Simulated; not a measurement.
# F6CdNi, r2SCAN: a self-consistent calculation at fixed positions

Program: an electronic-structure code (development build), plane waves with its own PAW datasets. The cell is a known structure type with other elements put in, then strained and with its atoms displaced. It was generated, and needn't be a real material.

## Input

Lengths are in Å, energies in eV and positions fractional. Keys for the starting density, mixing and convergence are left out.

```yaml
crystal:
  lattice:
    - [5.17913, -0.140635, -0.057872]
    - [-2.711359, 4.476604, 0.022068]
    - [0.029215, -2.944644, 4.547058]
  atoms:
    - { symbol: F, position: [0.469781, 0.308594, 0.293152] }
    - { symbol: F, position: [0.017243, 0.455979, 0.239903] }
    - { symbol: F, position: [0.811852, 0.823294, 0.246067] }
    - { symbol: F, position: [0.54618, 0.732576, 0.708849] }
    - { symbol: F, position: [0.001291, 0.581355, 0.744722] }
    - { symbol: F, position: [0.170465, 0.18194, 0.772344] }
    - { symbol: Cd, position: [0.552936, 0.017985, 0.506137] }
    - { symbol: Ni, position: [0.036218, 0.055336, 0.014114] }
kpoints:
  mp_grid: { grid: [5, 5, 4], shift: [0.0, 0.0, 0.0] }
magnetization:
  spin_polarized: true
scf:
  occupations: { method: tetrahedron }
hamiltonian:
  pseudopotentials: { kind: paw }
  xc: r2scan
basis:
  ecutwfc: 500
```

## Result

- Free energy: -18967.4184 eV per cell, -2370.9273 eV per atom (its zero depends on the PAW datasets)
- Valence electrons: 80
- k-points at the start of the run: 51
- Spin: collinear
- Total spin moment of the cell: about 0.0 μB

Electrons near each atom are the smooth valence density's integral over a sphere (radii in Å: F 0.96, Cd 1.40, Ni 1.38). The spheres may overlap, only waves up to 11 Å⁻¹ are summed, and the values aren't ionic charges. The spin moments are the program's own, from other spheres that don't overlap.

| Atom | Electrons | Spin moment, μB |
|---|---|---|
| F 1 | 6.55 | -0.29 |
| F 2 | 6.63 | -0.03 |
| F 3 | 6.65 | -0.05 |
| F 4 | 6.56 | -0.30 |
| F 5 | 6.64 | -0.09 |
| F 6 | 6.71 | -0.05 |
| Cd 7 | 18.40 | 0.00 |
| Ni 8 | 17.87 | 0.73 |

Long-wave Fourier components of the smooth valence density, as its integral over the cell times exp(-iG·r), in electrons:

| h k l | d, Å | Re | Im |
|---|---|---|---|
| 0 0 1 | 4.542 | -3.07 | -0.76 |
| 1 -1 0 | 4.357 | 6.29 | 6.02 |
| 0 1 -1 | 4.193 | 4.69 | -5.34 |
| 1 0 0 | 4.124 | 5.48 | 1.97 |
| 1 -1 1 | 3.764 | 23.4 | -3.75 |
| 1 0 -1 | 3.706 | 24.8 | -7.85 |
| 0 1 0 | 3.690 | 19.7 | -4.96 |
| 1 -1 -1 | 2.755 | 28.8 | 1.09 |
| 0 1 -2 | 2.699 | 25.5 | -4.88 |
| 1 0 1 | 2.656 | 32.8 | -8.42 |
| 1 -2 1 | 2.614 | 11.9 | 1.81 |
| 2 -1 0 | 2.586 | 11.5 | -7.33 |
| 1 1 -1 | 2.494 | 7.39 | -10.2 |
| 1 0 -2 | 2.333 | -6.87 | 2.47 |

This state isn't known to be the ground state.
